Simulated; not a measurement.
# Cu2ZnSnS4, r2SCAN +U: a self-consistent calculation at fixed positions

Program: an electronic-structure code (development build), plane waves with its own PAW datasets. The cell matches entry 4328658 of the Crystallography Open Database, at 0.999 times its volume per atom.

## Input

Lengths are in Å, energies in eV and positions fractional. Keys for the starting density, mixing and convergence are left out.

```yaml
crystal:
  lattice:
    - [0.0, 5.431971, 0.0]
    - [5.431971, 0.0, 0.0]
    - [2.715985, 2.715985, -5.422574]
  atoms:
    - { symbol: Cu, position: [0.0, 0.0, 0.0], spin: 1.0 }
    - { symbol: Cu, position: [0.75, 0.25, 0.5], spin: 1.0 }
    - { symbol: Zn, position: [0.25, 0.75, 0.5] }
    - { symbol: Sn, position: [0.5, 0.5, 0.0] }
    - { symbol: S, position: [0.37161, 0.88441, 0.74358] }
    - { symbol: S, position: [0.11559, 0.11519, 0.25642] }
    - { symbol: S, position: [0.88481, 0.37201, 0.74358] }
    - { symbol: S, position: [0.62799, 0.62839, 0.25642] }
kpoints:
  mp_grid: { grid: [4, 4, 4], shift: [0.0, 0.0, 0.0] }
magnetization:
  spin_polarized: true
scf:
  occupations: { method: cold, width: 0.0455 }
hamiltonian:
  pseudopotentials: { kind: paw }
  xc: r2scan
  hubbard:
    projectors: all-electron-ortho-atomic
    sites:
      - { species: Cu, l: d, u_eff: 3.05 }
      - { species: S, l: p, u_eff: 0.0 }
    v: [{ species: [Cu, S], l: [d, p], v: 1.03, r_cut: 2.798 }]
total_charge: 2
basis:
  ecutwfc: 500
```

## Result

- Free energy: -26268.0113 eV per cell, -3283.5014 eV per atom (its zero depends on the PAW datasets)
- Energy extrapolated to zero smearing: -26268.0110 eV per cell
- Valence electrons: 86
- k-points at the start of the run: 14
- Spin: collinear
- Total spin moment of the cell: about 1.6 μB

Electrons near each atom are the smooth valence density's integral over a sphere (radii in Å: Cu 1.40, Zn 1.40, Sn 1.40, S 1.32). The spheres may overlap, only waves up to 11 Å⁻¹ are summed, and the values aren't ionic charges. The spin moments are the program's own, from other spheres that don't overlap.

| Atom | Electrons | Spin moment, μB |
|---|---|---|
| Cu 1 | 18.44 | 0.34 |
| Cu 2 | 18.46 | 0.35 |
| Zn 3 | 11.34 | 0.02 |
| Sn 4 | 12.21 | 0.00 |
| S 5 | 5.30 | 0.16 |
| S 6 | 5.30 | 0.16 |
| S 7 | 5.30 | 0.16 |
| S 8 | 5.30 | 0.16 |

Long-wave Fourier components of the smooth valence density, as its integral over the cell times exp(-iG·r), in electrons:

| h k l | d, Å | Re | Im |
|---|---|---|---|
| 0 0 1 | 5.423 | 0.13 | 0.00 |
| 0 1 0 | 4.857 | 6.55 | -6.71 |
| 0 1 1 | 4.857 | 6.55 | 6.71 |
| 1 0 0 | 4.857 | 6.55 | 6.71 |
| 1 0 1 | 4.857 | 6.55 | -6.71 |
| 1 -1 0 | 3.841 | 0.16 | 0.00 |
| 1 1 1 | 3.841 | 0.16 | 0.00 |
| 1 1 0 | 3.134 | 46.5 | -11.1 |
| 1 -1 1 | 3.134 | 46.5 | -11.1 |
| 1 -1 -1 | 3.134 | 46.5 | 11.1 |
| 1 1 2 | 3.134 | 46.5 | 11.1 |
| 0 1 2 | 3.010 | 6.18 | -6.12 |
| 0 1 -1 | 3.010 | 6.18 | 6.12 |
| 1 0 2 | 3.010 | 6.18 | 6.12 |

This state isn't known to be the ground state.
